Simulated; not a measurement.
# ErV, r2SCAN: a self-consistent calculation at fixed positions

Program: an electronic-structure code (development build), plane waves with its own PAW datasets. The cell is a known structure type with other elements put in, at an estimated volume. It was generated, and needn't be a real material.

## Input

Lengths are in Å, energies in eV and positions fractional. Keys for the starting density, mixing and convergence are left out.

```yaml
crystal:
  lattice:
    - [3.34330013, 0.0, 0.0]
    - [0.0, 3.34330013, 0.0]
    - [0.0, 0.0, 3.34330013]
  atoms:
    - { symbol: Er, position: [0.0, 0.0, 0.0] }
    - { symbol: V, position: [0.5, 0.5, 0.5] }
kpoints:
  mp_grid: { grid: [5, 5, 5], shift: [0.0, 0.0, 0.0] }
magnetization:
  spin_polarized: false
scf:
  occupations: { method: gaussian, width: 0.0384 }
  lower_state_search: standard
hamiltonian:
  pseudopotentials: { kind: paw }
  xc: r2scan
basis:
  ecutwfc: 500
```

## Result

- Free energy: -15012.0957 eV per cell, -7506.0479 eV per atom (its zero depends on the PAW datasets)
- Energy extrapolated to zero smearing: -15012.0913 eV per cell
- Valence electrons: 35
- k-points at the start of the run: 63 (the crystal's symmetry wasn't imposed)
- Spin: not polarised

Electrons near each atom are the smooth valence density's integral over a sphere (radii in Å: Er 1.40, V 1.40). The spheres may overlap, only waves up to 11 Å⁻¹ are summed, and the values aren't ionic charges.

| Atom | Electrons |
|---|---|
| Er 1 | 20.33 |
| V 2 | 12.12 |

Long-wave Fourier components of the smooth valence density, as its integral over the cell times exp(-iG·r), in electrons:

| h k l | d, Å | Re | Im |
|---|---|---|---|
| 0 0 1 | 3.343 | 6.57 | 0.00 |
| 0 1 0 | 3.343 | 6.57 | 0.00 |
| 1 0 0 | 3.343 | 6.57 | 0.00 |
| 0 1 1 | 2.364 | 18.8 | 0.00 |
| 0 1 -1 | 2.364 | 18.8 | 0.00 |
| 1 0 1 | 2.364 | 18.8 | 0.00 |
| 1 0 -1 | 2.364 | 18.8 | 0.00 |
| 1 1 0 | 2.364 | 18.8 | 0.00 |
| 1 -1 0 | 2.364 | 18.8 | 0.00 |
| 1 1 1 | 1.930 | 4.37 | 0.00 |
| 1 1 -1 | 1.930 | 4.37 | 0.00 |
| 1 -1 1 | 1.930 | 4.37 | 0.00 |
| 1 -1 -1 | 1.930 | 4.37 | 0.00 |
| 0 0 2 | 1.672 | 12.6 | 0.00 |

This state isn't known to be the ground state.
